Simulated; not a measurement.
# Br6Ir2, LDA with spin-orbit coupling: a self-consistent calculation at fixed positions

Program: an electronic-structure code (development build), plane waves with its own PAW datasets. The cell is strained, with displaced atoms. It was generated, and needn't be a real material.

## Input

Lengths are in Å, energies in eV and positions fractional. Keys for the starting density, mixing and convergence are left out.

```yaml
crystal:
  lattice:
    - [6.216039, -0.005418, -0.009477]
    - [3.112741, -5.409425, -0.003364]
    - [2.014634, -0.000245, -5.957466]
  atoms:
    - { symbol: Br, position: [0.429603, 0.625178, 0.212312] }
    - { symbol: Br, position: [0.938271, 0.629602, 0.785938] }
    - { symbol: Br, position: [0.586723, 0.363389, 0.749979] }
    - { symbol: Br, position: [0.046483, 0.347852, 0.26896] }
    - { symbol: Ir, position: [0.177946, 0.627999, 0.98286], spin: 1, spin_axis: [0.32035, -4.0e-05, -0.9473] }
    - { symbol: Ir, position: [0.803063, 0.351173, 0.004014], spin: 1, spin_axis: [0.32035, -4.0e-05, -0.9473] }
    - { symbol: Br, position: [0.22851, 0.994225, 0.769016] }
    - { symbol: Br, position: [0.739754, 0.02303, 0.217758] }
kpoints:
  mp_grid: { grid: [4, 4, 3], shift: [0.0, 0.5, 0.0] }
magnetization:
  noncollinear: true
  spin_orbit: true
scf:
  occupations: { method: fermi_dirac }
hamiltonian:
  pseudopotentials: { kind: paw_fr }
  xc: lda
basis:
  ecutwfc: 420
```

## Result

- Free energy: -39553.6584 eV per cell, -4944.2073 eV per atom (its zero depends on the PAW datasets)
- Energy extrapolated to zero smearing: -39553.6485 eV per cell
- Valence electrons: 76
- k-points at the start of the run: 48
- Spin: spinor wavefunctions, with every site's spin moment under 0.01 μB

Electrons near each atom are the smooth valence density's integral over a sphere (radii in Å: Br 1.40, Ir 1.40). The spheres may overlap, only waves up to 11 Å⁻¹ are summed, and the values aren't ionic charges.

| Atom | Electrons |
|---|---|
| Br 1 | 6.48 |
| Br 2 | 6.50 |
| Br 3 | 6.31 |
| Br 4 | 6.08 |
| Ir 5 | 16.25 |
| Ir 6 | 16.43 |
| Br 7 | 6.07 |
| Br 8 | 6.14 |

Long-wave Fourier components of the smooth valence density, as the integral over the cell of the density times exp(-iG·r), in electrons:

| h k l | d, Å | Re | Im |
|---|---|---|---|
| 0 0 1 | 5.954 | 32.8 | 1.28 |
| 0 1 0 | 5.407 | -21.4 | -2.47 |
| 1 1 0 | 5.173 | 14.9 | 0.46 |
| 1 0 0 | 5.165 | 11.6 | 1.58 |
| 1 1 1 | 4.602 | 12.5 | 2.63 |
| 1 0 1 | 4.598 | 12.9 | 2.49 |
| 0 1 -1 | 4.004 | -13.2 | 1.46 |
| 0 1 1 | 4.002 | -17.8 | -0.34 |
| 1 1 -1 | 3.452 | 10.9 | 1.49 |
| 1 0 -1 | 3.449 | 5.36 | -0.14 |
| 1 2 0 | 3.076 | -19.7 | -3.63 |
| 1 -1 0 | 3.071 | -20.2 | -0.03 |
| 2 1 1 | 3.058 | 16.6 | 4.48 |
| 0 0 2 | 2.977 | 3.88 | 1.81 |

This state isn't known to be the ground state.
